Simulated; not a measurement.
# LiIrF6Ni, PBEsol: a self-consistent calculation at fixed positions

Program: an electronic-structure code (development build), plane waves with its own PAW datasets. The cell is a crystal's, with a point defect. It was generated, and needn't be a real material.

## Input

Lengths are in Å, energies in eV and positions fractional. Keys for the starting density, mixing and convergence are left out.

```yaml
crystal:
  lattice:
    - [2.64965, 4.622273, -0.056623]
    - [-2.665194, 4.631248, -0.056238]
    - [-2.660359, 1.488265, 4.592937]
  atoms:
    - { symbol: Li, position: [0.497313, 0.997943, 0.520529], spin: 0.0 }
    - { symbol: Ir, position: [0.978806, 0.037459, 0.984642], spin: 1.0 }
    - { symbol: F, position: [0.230451, 0.134017, 0.756778], spin: 0.0 }
    - { symbol: F, position: [0.649326, 0.45682, 0.761237], spin: 0.0 }
    - { symbol: F, position: [0.87658, 0.879527, 0.777456], spin: 0.0 }
    - { symbol: F, position: [0.763404, 0.865272, 0.255127], spin: 0.0 }
    - { symbol: F, position: [0.349595, 0.539318, 0.22735], spin: 0.0 }
    - { symbol: F, position: [0.105764, 0.119715, 0.236604], spin: 0.0 }
    - { symbol: Ni, position: [0.244986, 0.613545, 0.631182], spin: 2.0 }
kpoints:
  mp_grid: { grid: [4, 5, 4], shift: [0.0, 0.5, 0.0] }
magnetization:
  spin_polarized: true
scf:
  occupations: { method: fermi_dirac }
hamiltonian:
  pseudopotentials: { kind: paw }
  xc: pbesol
total_charge: 2
basis:
  ecutwfc: 420
```

## Result

- Free energy: -22616.3297 eV per cell, -2512.9255 eV per atom (its zero depends on the PAW datasets)
- Energy extrapolated to zero smearing: -22616.2503 eV per cell
- Valence electrons: 78
- k-points at the start of the run: 42
- Spin: collinear
- Total spin moment of the cell: about 4.0 μB

Electrons near each atom are the smooth valence density's integral over a sphere (radii in Å: Li 1.40, Ir 1.40, F 0.96, Ni 1.38). The spheres may overlap, only waves up to 11 Å⁻¹ are summed, and the values aren't ionic charges. The spin moments are the program's own, from other spheres that don't overlap.

| Atom | Electrons | Spin moment, μB |
|---|---|---|
| Li 1 | 2.78 | 0.00 |
| Ir 2 | 16.65 | 0.77 |
| F 3 | 6.62 | 0.11 |
| F 4 | 6.84 | 0.18 |
| F 5 | 6.65 | 0.13 |
| F 6 | 6.54 | 0.12 |
| F 7 | 6.57 | 0.14 |
| F 8 | 6.66 | 0.17 |
| Ni 9 | 16.87 | 1.58 |

Long-wave Fourier components of the smooth valence density, as its integral over the cell times exp(-iG·r), in electrons:

| h k l | d, Å | Re | Im |
|---|---|---|---|
| 0 0 1 | 4.611 | 3.11 | 12.5 |
| 1 1 0 | 4.420 | 22.3 | 10.5 |
| 0 1 1 | 4.362 | 14.6 | -16.4 |
| 1 0 0 | 4.350 | 13.9 | -13.0 |
| 0 1 0 | 3.861 | 7.32 | 6.87 |
| 1 0 -1 | 3.853 | 8.30 | 10.2 |
| 1 1 1 | 3.801 | 4.48 | -1.10 |
| 1 1 -1 | 2.803 | 9.27 | -13.6 |
| 0 1 2 | 2.751 | 14.1 | 10.3 |
| 1 0 1 | 2.748 | 15.0 | 10.2 |
| 1 2 1 | 2.671 | 6.16 | -10.4 |
| 2 1 0 | 2.663 | 6.89 | -8.24 |
| 1 -1 -1 | 2.657 | 8.77 | 2.57 |
| 0 1 -1 | 2.386 | 14.2 | -1.22 |

This state isn't known to be the ground state.
